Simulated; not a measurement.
# Cu2Si2Sr, r2SCAN: a self-consistent calculation at fixed positions

Program: an electronic-structure code (development build), plane waves with its own PAW datasets. The cell matches entry 7222656 of the Crystallography Open Database, at 1.036 times its volume per atom.

## Input

Lengths are in Å, energies in eV and positions fractional. Keys for the starting density, mixing and convergence are left out.

```yaml
crystal:
  lattice:
    - [0.0, 4.249173, 0.0]
    - [4.249173, 0.0, 0.0]
    - [2.124587, 2.124587, -5.05854]
  atoms:
    - { symbol: Cu, position: [0.75, 0.25, 0.5] }
    - { symbol: Cu, position: [0.25, 0.75, 0.5] }
    - { symbol: Si, position: [0.379, 0.379, 0.242] }
    - { symbol: Si, position: [0.621, 0.621, 0.758] }
    - { symbol: Sr, position: [0.0, 0.0, 0.0] }
kpoints:
  mp_grid: { grid: [5, 5, 4], shift: [0.0, 0.0, 0.0] }
magnetization:
  spin_polarized: false
scf:
  occupations: { method: tetrahedron }
  lower_state_search: "off"
hamiltonian:
  pseudopotentials: { kind: paw }
  xc: r2scan
basis:
  ecutwfc: 500
```

## Result

- Free energy: -18097.5077 eV per cell, -3619.5015 eV per atom (its zero depends on the PAW datasets)
- Valence electrons: 56
- k-points at the start of the run: 33
- Spin: not polarised

Electrons near each atom are the smooth valence density's integral over a sphere (radii in Å: Cu 1.40, Si 1.40, Sr 1.40). The spheres may overlap, only waves up to 11 Å⁻¹ are summed, and the values aren't ionic charges.

| Atom | Electrons |
|---|---|
| Cu 1 | 18.64 |
| Cu 2 | 18.64 |
| Si 3 | 3.41 |
| Si 4 | 3.41 |
| Sr 5 | 8.07 |

Long-wave Fourier components of the smooth valence density, as its integral over the cell times exp(-iG·r), in electrons:

| h k l | d, Å | Re | Im |
|---|---|---|---|
| 0 0 1 | 5.059 | -26.8 | 0.00 |
| 0 1 0 | 3.918 | 3.27 | 0.00 |
| 0 1 1 | 3.918 | 3.27 | 0.00 |
| 1 0 0 | 3.918 | 3.27 | 0.00 |
| 1 0 1 | 3.918 | 3.27 | 0.00 |
| 1 1 1 | 3.005 | -22.5 | 0.00 |
| 1 -1 0 | 3.005 | -22.5 | 0.00 |
| 0 1 2 | 2.642 | 4.77 | 0.00 |
| 0 1 -1 | 2.642 | 4.77 | 0.00 |
| 1 0 2 | 2.642 | 4.77 | 0.00 |
| 1 0 -1 | 2.642 | 4.77 | 0.00 |
| 1 1 0 | 2.583 | 30.9 | 0.00 |
| 1 1 2 | 2.583 | 30.9 | 0.00 |
| 1 -1 1 | 2.583 | 30.9 | 0.00 |

This state isn't known to be the ground state.
